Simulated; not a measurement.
# NH3, a composed functional: a self-consistent calculation at fixed positions

Program: an electronic-structure code (development build), plane waves with its own PAW datasets. The system is an isolated atom, molecule or cluster in a periodic box.

## Input

Lengths are in Å, energies in eV and positions fractional. Keys for the starting density, mixing and convergence are left out.

```yaml
crystal:
  lattice:
    - [12.426316, 0.0, 0.0]
    - [0.0, 13.147438, 0.0]
    - [0.0, 0.0, 13.2354]
  atoms:
    - { symbol: "N", position: [0.470836305, 0.505504497, 0.487611319] }
    - { symbol: H, position: [0.479581073, 0.445011474, 0.442053957] }
    - { symbol: H, position: [0.487304214, 0.479728704, 0.557946043] }
    - { symbol: H, position: [0.529163695, 0.554988526, 0.468957732] }
kpoints:
  mp_grid: { grid: [1, 1, 1], shift: [0.0, 0.0, 0.0] }
magnetization:
  spin_polarized: false
scf:
  occupations: { method: gaussian, width: 0.1696 }
  lower_state_search: "off"
hamiltonian:
  pseudopotentials: { kind: paw }
  xc: { exchange: r2scan, correlation: pbesol }
basis:
  ecutwfc: 500
```

## Result

- Free energy: -435.3738 eV per cell, -108.8435 eV per atom (its zero depends on the PAW datasets)
- Energy extrapolated to zero smearing: -435.3738 eV per cell
- Valence electrons: 8
- k-points at the start of the run: 1
- Spin: not polarised

Electrons near each atom are the smooth valence density's integral over a sphere (radii in Å: N 1.02, H 0.66). The spheres may overlap, only waves up to 11 Å⁻¹ are summed, and the values aren't ionic charges.

| Atom | Electrons |
|---|---|
| N 1 | 5.50 |
| H 2 | 1.00 |
| H 3 | 0.98 |
| H 4 | 0.99 |

Long-wave Fourier components of the smooth valence density, as its integral over the cell times exp(-iG·r), in electrons:

| h k l | d, Å | Re | Im |
|---|---|---|---|
| 0 0 1 | 13.235 | -7.70 | -0.58 |
| 0 1 0 | 13.147 | -7.72 | 0.11 |
| 1 0 0 | 12.426 | -7.65 | -1.05 |
| 0 1 1 | 9.328 | 7.43 | 0.43 |
| 0 1 -1 | 9.328 | 7.42 | -0.66 |
| 1 0 1 | 9.059 | 7.29 | 1.56 |
| 1 0 -1 | 9.059 | 7.43 | 0.46 |
| 1 1 0 | 9.031 | 7.36 | 0.93 |
| 1 -1 0 | 9.031 | 7.40 | 1.12 |
| 1 1 1 | 7.460 | -7.03 | -1.39 |
| 1 1 -1 | 7.460 | -7.14 | -0.37 |
| 1 -1 1 | 7.460 | -7.04 | -1.62 |
| 1 -1 -1 | 7.460 | -7.20 | -0.56 |
| 0 0 2 | 6.618 | 6.85 | 1.07 |

This state isn't known to be the ground state.
